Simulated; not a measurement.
# CuO2Ca2Cl2, LDA +U: a self-consistent calculation at fixed positions

Program: an electronic-structure code (development build), plane waves with its own PAW datasets. The cell is a known structure type with other elements put in, then strained and with its atoms displaced. It was generated, and needn't be a real material.

## Input

Lengths are in Å, energies in eV and positions fractional. Keys for the starting density, mixing and convergence are left out.

```yaml
crystal:
  lattice:
    - [3.3e-05, 3.756731, 2.1e-05]
    - [3.756656, 3.3e-05, 2.1e-05]
    - [1.878298, 1.878334, -8.36852]
  atoms:
    - { symbol: Cu, position: [0.001361, 0.005613, 0.002653] }
    - { symbol: O, position: [0.514249, 0.993303, 0.002602] }
    - { symbol: O, position: [0.01053, 0.491307, 0.997275] }
    - { symbol: Ca, position: [0.415137, 0.433088, 0.175262] }
    - { symbol: Ca, position: [0.5844, 0.582866, 0.818739] }
    - { symbol: Cl, position: [0.160441, 0.18169, 0.657936] }
    - { symbol: Cl, position: [0.842163, 0.843229, 0.331026] }
kpoints:
  mp_grid: { grid: [5, 5, 2], shift: [0.0, 0.0, 0.0] }
magnetization:
  spin_polarized: true
scf:
  occupations: { method: fermi_dirac }
hamiltonian:
  pseudopotentials: { kind: paw }
  xc: lda
  hubbard:
    projectors: all-electron-ortho-atomic
    sites:
      - { species: Cu, l: d, u_eff: 3.45 }
      - { species: Cl, l: p, u_eff: 0.0 }
    v: [{ species: [Cu, Cl], l: [d, p], v: 0.83, r_cut: 3.298 }]
basis:
  ecutwfc: 420
```

## Result

- Free energy: -13308.6469 eV per cell, -1901.2353 eV per atom (its zero depends on the PAW datasets)
- Energy extrapolated to zero smearing: -13308.6390 eV per cell
- Valence electrons: 65
- k-points at the start of the run: 26
- Spin: collinear, with every site's spin moment under 0.01 μB

Electrons near each atom are the smooth valence density's integral over a sphere (radii in Å: Cu 1.40, O 0.95, Ca 1.40, Cl 1.28). The spheres may overlap, only waves up to 11 Å⁻¹ are summed, and the values aren't ionic charges.

| Atom | Electrons |
|---|---|
| Cu 1 | 19.77 |
| O 2 | 5.72 |
| O 3 | 5.72 |
| Ca 4 | 8.59 |
| Ca 5 | 8.55 |
| Cl 6 | 6.18 |
| Cl 7 | 6.19 |

Long-wave Fourier components of the smooth valence density, as its integral over the cell times exp(-iG·r), in electrons:

| h k l | d, Å | Re | Im |
|---|---|---|---|
| 0 0 1 | 8.368 | 31.0 | -0.39 |
| 0 0 2 | 4.184 | 13.5 | -1.19 |
| 1 0 0 | 3.666 | 9.27 | -0.09 |
| 1 0 1 | 3.666 | 8.77 | -0.22 |
| 0 1 0 | 3.666 | 8.37 | -0.37 |
| 0 1 1 | 3.666 | 9.72 | -0.91 |
| 1 0 -1 | 3.116 | 8.14 | 0.36 |
| 1 0 2 | 3.116 | 8.84 | -0.58 |
| 0 1 -1 | 3.116 | 7.46 | 0.65 |
| 0 1 2 | 3.116 | 9.48 | -1.32 |
| 0 0 3 | 2.789 | 18.3 | -0.62 |
| 1 1 1 | 2.656 | 21.1 | -1.18 |
| 1 -1 0 | 2.656 | 21.2 | 2.33 |
| 1 1 0 | 2.532 | 8.19 | -0.39 |

This state isn't known to be the ground state.
